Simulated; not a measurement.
# ScSe, HSE06 with spin-orbit coupling: a self-consistent calculation at fixed positions

Program: an electronic-structure code (development build), plane waves with its own PAW datasets. The cell is a known structure type with other elements put in, at an estimated volume. It was generated, and needn't be a real material.

## Input

Lengths are in Å, energies in eV and positions fractional. Keys for the starting density, mixing and convergence are left out.

```yaml
crystal:
  lattice:
    - [0.0, 2.699067, 2.699067]
    - [2.699067, 0.0, 2.699067]
    - [2.699067, 2.699067, 0.0]
  atoms:
    - { symbol: Sc, position: [0.0, 0.0, 0.0] }
    - { symbol: Se, position: [0.5, 0.5, 0.5] }
kpoints:
  mp_grid: { grid: [4, 4, 4], shift: [0, 0, 0] }
magnetization:
  noncollinear: true
  spin_orbit: true
scf:
  occupations: { method: gaussian, width: 0.0959 }
hamiltonian:
  pseudopotentials: { kind: paw_fr }
  xc: hse06
basis:
  ecutwfc: 420
```

## Result

The hybrid ran on the mesh above. Its free energy and density were then corrected to a 6×6×6 mesh, by adding the change that a PBE run showed between the two meshes.

- Free energy: -7608.9755 eV per cell, -3804.4878 eV per atom (its zero depends on the PAW datasets)
- Valence electrons: 27
- k-points at the start of the run: 8
- Spin: spinor wavefunctions, with every site's spin moment under 0.01 μB

Electrons near each atom are the smooth valence density's integral over a sphere (radii in Å: Sc 1.40, Se 1.40). The spheres may overlap, only waves up to 11 Å⁻¹ are summed, and the values aren't ionic charges.

| Atom | Electrons |
|---|---|
| Sc 1 | 9.62 |
| Se 2 | 15.34 |

Long-wave Fourier components of the smooth valence density, as its integral over the cell times exp(-iG·r), in electrons:

| h k l | d, Å | Re | Im |
|---|---|---|---|
| 0 0 1 | 3.117 | -4.72 | 0.00 |
| 0 1 0 | 3.117 | -4.72 | 0.00 |
| 1 0 0 | 3.117 | -4.72 | 0.00 |
| 1 1 1 | 3.117 | -4.72 | 0.00 |
| 0 1 1 | 2.699 | 15.8 | 0.00 |
| 1 0 1 | 2.699 | 15.8 | 0.00 |
| 1 1 0 | 2.699 | 15.8 | 0.00 |
| 0 1 -1 | 1.909 | 11.2 | 0.00 |
| 1 0 -1 | 1.909 | 11.2 | 0.00 |
| 1 1 2 | 1.909 | 11.2 | 0.00 |
| 1 2 1 | 1.909 | 11.2 | 0.00 |
| 1 -1 0 | 1.909 | 11.2 | 0.00 |
| 2 1 1 | 1.909 | 11.2 | 0.00 |
| 0 1 2 | 1.628 | -3.27 | 0.00 |

This state isn't known to be the ground state.
